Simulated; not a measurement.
# Al2, PBE: a self-consistent calculation at fixed positions

Program: an electronic-structure code (development build), plane waves with its own PAW datasets. The system is an isolated atom, molecule or cluster in a periodic box.

## Input

Lengths are in Å, energies in eV and positions fractional. Keys for the starting density, mixing and convergence are left out.

```yaml
crystal:
  lattice:
    - [6.416898, 0.0, 0.0]
    - [0.0, 9.393961, 0.0]
    - [0.0, 0.0, 10.270842]
  atoms:
    - { symbol: Al, position: [0.636606, 0.013029, 0.532342] }
    - { symbol: Al, position: [0.64352, 0.859001, 0.798691] }
kpoints:
  mp_grid: { grid: [1, 1, 1], shift: [0.0, 0.0, 0.0] }
magnetization:
  spin_polarized: false
scf:
  occupations: { method: fermi_dirac }
  lower_state_search: "off"
hamiltonian:
  pseudopotentials: { kind: paw }
  xc: pbe
basis:
  ecutwfc: 420
```

## Result

- Free energy: -1069.5717 eV per cell, -534.7858 eV per atom (its zero depends on the PAW datasets)
- Energy extrapolated to zero smearing: -1069.4373 eV per cell
- Valence electrons: 6
- k-points at the start of the run: 1
- Spin: not polarised

Electrons near each atom are the smooth valence density's integral over a sphere (radii in Å: Al 1.40). The spheres may overlap, only waves up to 11 Å⁻¹ are summed, and the values aren't ionic charges.

| Atom | Electrons |
|---|---|
| Al 1 | 1.57 |
| Al 2 | 1.57 |

Long-wave Fourier components of the smooth valence density, as its integral over the cell times exp(-iG·r), in electrons:

| h k l | d, Å | Re | Im |
|---|---|---|---|
| 0 0 1 | 10.271 | -1.66 | 2.83 |
| 0 1 0 | 9.394 | 4.00 | 1.70 |
| 0 1 1 | 6.932 | -3.19 | 2.37 |
| 0 1 -1 | 6.932 | -0.12 | -0.91 |
| 1 0 0 | 6.417 | -2.67 | 3.23 |
| 1 0 1 | 5.442 | -0.79 | -2.16 |
| 1 0 -1 | 5.442 | 2.39 | 0.39 |
| 1 1 0 | 5.299 | -2.78 | 1.44 |
| 1 -1 0 | 5.299 | -0.87 | 2.93 |
| 0 0 2 | 5.135 | 0.17 | 0.30 |
| 1 1 1 | 4.709 | 0.15 | -2.81 |
| 1 1 -1 | 4.709 | 0.66 | 0.41 |
| 1 -1 1 | 4.709 | -0.44 | -0.47 |
| 1 -1 -1 | 4.709 | 2.79 | -0.69 |

This state isn't known to be the ground state.
